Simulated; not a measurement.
# Ho2Ag4, PBE: a self-consistent calculation at fixed positions

Program: an electronic-structure code (development build), plane waves with its own PAW datasets. The cell is a known structure type with other elements put in, at an estimated volume. It was generated, and needn't be a real material.

## Input

Lengths are in Å, energies in eV and positions fractional. Keys for the starting density, mixing and convergence are left out.

```yaml
crystal:
  lattice:
    - [3.0947728, 3.0947728, 6.1895456]
    - [-3.0947728, 3.0947728, 0.0]
    - [3.0947728, 3.0947728, 0.0]
  atoms:
    - { symbol: Ho, position: [0.0, 0.0, 0.0], spin: 4, spin_axis: [0.94505, -0.17539, -0.27591] }
    - { symbol: Ho, position: [0.5, 0.5, 0.0], spin: 4, spin_axis: [-0.54188, -0.3963, 0.74115] }
    - { symbol: Ag, position: [0.25, 0.0, 0.25] }
    - { symbol: Ag, position: [0.75, 0.5, 0.25] }
    - { symbol: Ag, position: [0.25, 0.5, 0.75] }
    - { symbol: Ag, position: [0.75, 0.0, 0.75] }
kpoints:
  mp_grid: { grid: [3, 4, 5], shift: [0.0, 0.5, 0.5] }
magnetization:
  noncollinear: true
  spin_orbit: false
scf:
  occupations: { method: fermi_dirac }
hamiltonian:
  pseudopotentials: { kind: paw }
  xc: pbe
basis:
  ecutwfc: 420
```

## Result

- Free energy: -52996.7183 eV per cell, -8832.7864 eV per atom (its zero depends on the PAW datasets)
- Energy extrapolated to zero smearing: -52996.6055 eV per cell
- Valence electrons: 118
- k-points at the start of the run: 16
- Spin: spinor wavefunctions
- Total spin moment of the cell: about (0.0, 0.0, 0.0) μB

Electrons near each atom are the smooth valence density's integral over a sphere (radii in Å: Ho 1.40, Ag 1.40). The spheres may overlap, only waves up to 11 Å⁻¹ are summed, and the values aren't ionic charges. The spin moments are the program's own, under a smooth weight round each atom that overlaps its neighbours', so an atom can show some of a neighbour's spin and they needn't add up to the total.

| Atom | Electrons | Spin moment (x, y, z), μB |
|---|---|---|
| Ho 1 | 19.30 | 2.87, 0.44, -1.98 |
| Ho 2 | 19.30 | -2.88, -0.41, 1.96 |
| Ag 3 | 18.33 | 0.00, 0.00, 0.00 |
| Ag 4 | 18.33 | 0.00, 0.00, 0.00 |
| Ag 5 | 18.33 | 0.00, 0.00, 0.00 |
| Ag 6 | 18.33 | 0.00, 0.00, 0.00 |

Long-wave Fourier components of the smooth valence density, as its integral over the cell times exp(-iG·r), in electrons:

| h k l | d, Å | Re | Im |
|---|---|---|---|
| 0 0 1 | 3.574 | 30.0 | 0.00 |
| 1 1 0 | 3.574 | 30.0 | 0.00 |
| 1 -1 0 | 3.574 | 30.0 | 0.00 |
| 2 0 1 | 3.574 | 30.0 | 0.00 |
| 1 1 1 | 3.095 | -23.9 | 0.00 |
| 1 -1 1 | 3.095 | -23.9 | 0.00 |
| 2 0 0 | 3.095 | -23.9 | 0.00 |
| 0 2 0 | 2.188 | 58.1 | 0.00 |
| 1 1 -1 | 2.188 | 58.1 | 0.00 |
| 1 -1 -1 | 2.188 | 58.1 | 0.00 |
| 2 0 2 | 2.188 | 58.1 | 0.00 |
| 3 1 1 | 2.188 | 58.1 | 0.00 |
| 3 -1 1 | 2.188 | 58.1 | 0.00 |
| 0 2 1 | 1.866 | 17.0 | 0.00 |

This state isn't known to be the ground state. An open f shell has many self-consistent states, and a run often ends in a higher one.
